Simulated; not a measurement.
# W2Te2Ni2, a composed functional: a self-consistent calculation at fixed positions

Program: an electronic-structure code (development build), plane waves with its own PAW datasets. The cell is a known structure type with other elements put in, at an estimated volume. It was generated, and needn't be a real material.

## Input

Lengths are in Å, energies in eV and positions fractional. Keys for the starting density, mixing and convergence are left out.

```yaml
crystal:
  lattice:
    - [5.269038, 0.0, 0.0]
    - [0.0, 5.076895, 0.0]
    - [0.0, 0.0, 8.886778]
  atoms:
    - { symbol: W, position: [0.0, 0.0, 0.5498], spin: 1.0 }
    - { symbol: W, position: [0.5, 0.5, 0.4502], spin: 1.0 }
    - { symbol: Te, position: [0.0, 0.0, 0.0127], spin: 0.0 }
    - { symbol: Te, position: [0.5, 0.5, 0.9873], spin: 0.0 }
    - { symbol: Ni, position: [0.0, 0.5, 0.2725], spin: 2.0 }
    - { symbol: Ni, position: [0.5, 0.0, 0.7275], spin: 2.0 }
kpoints:
  mp_grid: { grid: [4, 4, 2], shift: [0, 0, 0] }
magnetization:
  spin_polarized: true
scf:
  occupations: { method: fermi_dirac }
hamiltonian:
  pseudopotentials: { kind: paw }
  xc:
    exchange: pbe
    correlation: pbe
    exx: [{ coeff: 0.236, omega: 0.967 }, { coeff: 0.131 }]
basis:
  ecutwfc: 420
```

## Result

- Free energy: -46396.3342 eV per cell, -7732.7224 eV per atom (its zero depends on the PAW datasets)
- Energy extrapolated to zero smearing: -46396.3006 eV per cell
- Valence electrons: 96
- k-points at the start of the run: 18
- Spin: collinear
- Total spin moment of the cell: about 0.0 μB

Electrons near each atom are the smooth valence density's integral over a sphere (radii in Å: W 1.40, Te 1.40, Ni 1.38). The spheres may overlap, only waves up to 11 Å⁻¹ are summed, and the values aren't ionic charges. The spin moments are the program's own, from other spheres that don't overlap.

| Atom | Electrons | Spin moment, μB |
|---|---|---|
| W 1 | 11.82 | -3.29 |
| W 2 | 11.82 | 3.29 |
| Te 3 | 13.79 | -0.02 |
| Te 4 | 13.79 | 0.02 |
| Ni 5 | 16.82 | 1.18 |
| Ni 6 | 16.82 | -1.18 |

Long-wave Fourier components of the smooth valence density, as its integral over the cell times exp(-iG·r), in electrons:

| h k l | d, Å | Re | Im |
|---|---|---|---|
| 0 0 1 | 8.887 | 0.35 | 0.00 |
| 1 0 1 | 4.532 | 0.00 | -26.7 |
| 1 0 -1 | 4.532 | 0.00 | 26.7 |
| 0 0 2 | 4.443 | 10.4 | 0.00 |
| 0 1 1 | 4.408 | 0.00 | 35.0 |
| 0 1 -1 | 4.408 | 0.00 | -35.0 |
| 1 1 0 | 3.656 | 9.94 | 0.00 |
| 1 -1 0 | 3.656 | 9.94 | 0.00 |
| 1 0 2 | 3.397 | 0.00 | -4.65 |
| 1 0 -2 | 3.397 | 0.00 | 4.65 |
| 1 1 1 | 3.381 | 8.98 | 0.00 |
| 1 1 -1 | 3.381 | 8.98 | 0.00 |
| 1 -1 1 | 3.381 | 8.98 | 0.00 |
| 1 -1 -1 | 3.381 | 8.98 | 0.00 |

This state isn't known to be the ground state.
